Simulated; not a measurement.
# Mo2Rb4O8Rh, PBEsol: a self-consistent calculation at fixed positions

Program: an electronic-structure code (development build), plane waves with its own PAW datasets. The cell is a crystal's, with a point defect. It was generated, and needn't be a real material.

## Input

Lengths are in Å, energies in eV and positions fractional. Keys for the starting density, mixing and convergence are left out.

```yaml
crystal:
  lattice:
    - [-0.079061, 6.410652, 0.065502]
    - [6.733621, -3.286378, -0.030145]
    - [3.540593, -0.116962, -7.107958]
  atoms:
    - { symbol: Mo, position: [0.180218, 0.360675, 0.746212] }
    - { symbol: Mo, position: [0.796605, 0.650576, 0.250894] }
    - { symbol: Rb, position: [0.499644, 0.013608, 0.754864] }
    - { symbol: Rb, position: [0.463956, 0.945964, 0.262611] }
    - { symbol: O, position: [0.388981, 0.726449, 0.57917] }
    - { symbol: O, position: [0.630924, 0.328586, 0.377725] }
    - { symbol: O, position: [0.121585, 0.158286, 0.657102] }
    - { symbol: O, position: [0.925541, 0.836976, 0.36452] }
    - { symbol: Rb, position: [0.840605, 0.677264, 0.737866] }
    - { symbol: Rb, position: [0.165992, 0.327689, 0.277989] }
    - { symbol: O, position: [0.353417, 0.243135, 0.97483] }
    - { symbol: O, position: [0.023522, 0.659124, 0.077574] }
    - { symbol: O, position: [0.625608, 0.713324, 0.071897] }
    - { symbol: O, position: [0.853366, 0.25444, 0.929223] }
    - { symbol: Rh, position: [0.909227, 0.98419, 0.928784] }
kpoints:
  mp_grid: { grid: [3, 3, 3], shift: [0.5, 0.5, 0.0] }
magnetization:
  spin_polarized: false
scf:
  occupations: { method: fermi_dirac, width: 0.0164 }
  lower_state_search: "off"
hamiltonian:
  pseudopotentials: { kind: paw }
  xc: pbesol
basis:
  ecutwfc: 420
```

## Result

- Free energy: -33485.7638 eV per cell, -2232.3843 eV per atom (its zero depends on the PAW datasets)
- Energy extrapolated to zero smearing: -33485.7542 eV per cell
- Valence electrons: 129
- k-points at the start of the run: 14
- Spin: not polarised

Electrons near each atom are the smooth valence density's integral over a sphere (radii in Å: Mo 1.40, Rb 1.40, O 0.95, Rh 1.40). The spheres may overlap, only waves up to 11 Å⁻¹ are summed, and the values aren't ionic charges.

| Atom | Electrons |
|---|---|
| Mo 1 | 12.86 |
| Mo 2 | 13.54 |
| Rb 3 | 7.49 |
| Rb 4 | 7.55 |
| O 5 | 5.48 |
| O 6 | 5.54 |
| O 7 | 5.67 |
| O 8 | 5.61 |
| Rb 9 | 7.48 |
| Rb 10 | 7.46 |
| O 11 | 5.39 |
| O 12 | 5.50 |
| O 13 | 5.76 |
| O 14 | 5.44 |
| Rh 15 | 16.67 |

Long-wave Fourier components of the smooth valence density, as its integral over the cell times exp(-iG·r), in electrons:

| h k l | d, Å | Re | Im |
|---|---|---|---|
| 0 0 1 | 7.108 | 16.5 | 4.18 |
| 0 1 1 | 6.116 | 26.9 | 8.40 |
| 0 1 0 | 5.993 | 6.34 | 3.48 |
| 1 -1 0 | 5.681 | 24.4 | 4.16 |
| 1 0 0 | 5.622 | 16.4 | 9.08 |
| 1 -1 -1 | 5.037 | 29.1 | 1.48 |
| 1 0 1 | 4.886 | 25.9 | 17.5 |
| 1 0 -1 | 4.050 | -1.66 | 3.69 |
| 1 -1 1 | 4.012 | -9.36 | 6.21 |
| 0 1 2 | 3.916 | 23.9 | 12.1 |
| 0 1 -1 | 3.820 | -7.51 | -10.4 |
| 1 -2 -1 | 3.688 | 7.15 | -2.00 |
| 1 1 1 | 3.596 | -1.76 | 12.1 |
| 0 0 2 | 3.554 | -15.8 | 9.71 |

This state isn't known to be the ground state.
